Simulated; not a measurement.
# F4Cs2Ag, r2SCAN: a self-consistent calculation at fixed positions

Program: an electronic-structure code (development build), plane waves with its own PAW datasets. The cell is strained, with displaced atoms. It was generated, and needn't be a real material.

## Input

Lengths are in Å, energies in eV and positions fractional. Keys for the starting density, mixing and convergence are left out.

```yaml
crystal:
  lattice:
    - [-0.001638, 4.677255, 0.011392]
    - [4.684728, -0.001638, -0.004157]
    - [2.347985, 2.320162, -7.242275]
  atoms:
    - { symbol: F, position: [0.126635, 0.175855, 0.678149] }
    - { symbol: F, position: [0.869283, 0.85202, 0.299925] }
    - { symbol: Cs, position: [0.35988, 0.367989, 0.24878] }
    - { symbol: Cs, position: [0.628684, 0.648305, 0.723703] }
    - { symbol: F, position: [0.485363, 0.014345, 0.012835] }
    - { symbol: F, position: [0.972231, 0.490906, 0.021257] }
    - { symbol: Ag, position: [0.974757, 0.038584, 0.000773] }
kpoints:
  mp_grid: { grid: [4, 4, 3], shift: [0.0, 0.0, 0.5] }
magnetization:
  spin_polarized: false
scf:
  occupations: { method: gaussian, width: 0.032 }
  lower_state_search: "off"
hamiltonian:
  pseudopotentials: { kind: paw }
  xc: r2scan
basis:
  ecutwfc: 500
```

## Result

- Free energy: -22218.7647 eV per cell, -3174.1092 eV per atom (its zero depends on the PAW datasets)
- Energy extrapolated to zero smearing: -22218.7647 eV per cell
- Valence electrons: 65
- k-points at the start of the run: 26
- Spin: not polarised

Electrons near each atom are the smooth valence density's integral over a sphere (radii in Å: F 0.96, Cs 1.40, Ag 1.40). The spheres may overlap, only waves up to 11 Å⁻¹ are summed, and the values aren't ionic charges.

| Atom | Electrons |
|---|---|
| F 1 | 6.64 |
| F 2 | 6.65 |
| Cs 3 | 6.71 |
| Cs 4 | 6.68 |
| F 5 | 6.67 |
| F 6 | 6.68 |
| Ag 7 | 17.77 |

Long-wave Fourier components of the smooth valence density, as the integral over the cell of the density times exp(-iG·r), in electrons:

| h k l | d, Å | Re | Im |
|---|---|---|---|
| 0 0 1 | 7.246 | 24.7 | -2.03 |
| 0 1 1 | 4.460 | 14.9 | -4.71 |
| 1 0 0 | 4.457 | 17.0 | 2.77 |
| 0 1 0 | 4.455 | 14.9 | -4.92 |
| 1 0 1 | 4.445 | 13.2 | 2.13 |
| 0 0 2 | 3.623 | 9.04 | -5.27 |
| 1 0 -1 | 3.368 | 8.11 | 3.26 |
| 0 1 2 | 3.366 | 7.14 | -3.49 |
| 0 1 -1 | 3.360 | 7.75 | -3.37 |
| 1 0 2 | 3.352 | 7.27 | 1.29 |
| 1 -1 0 | 3.311 | 19.3 | 5.26 |
| 1 1 1 | 3.309 | 20.5 | -0.85 |
| 1 -1 -1 | 3.017 | -1.36 | 2.08 |
| 1 1 0 | 3.012 | -2.14 | -2.11 |

This state isn't known to be the ground state.
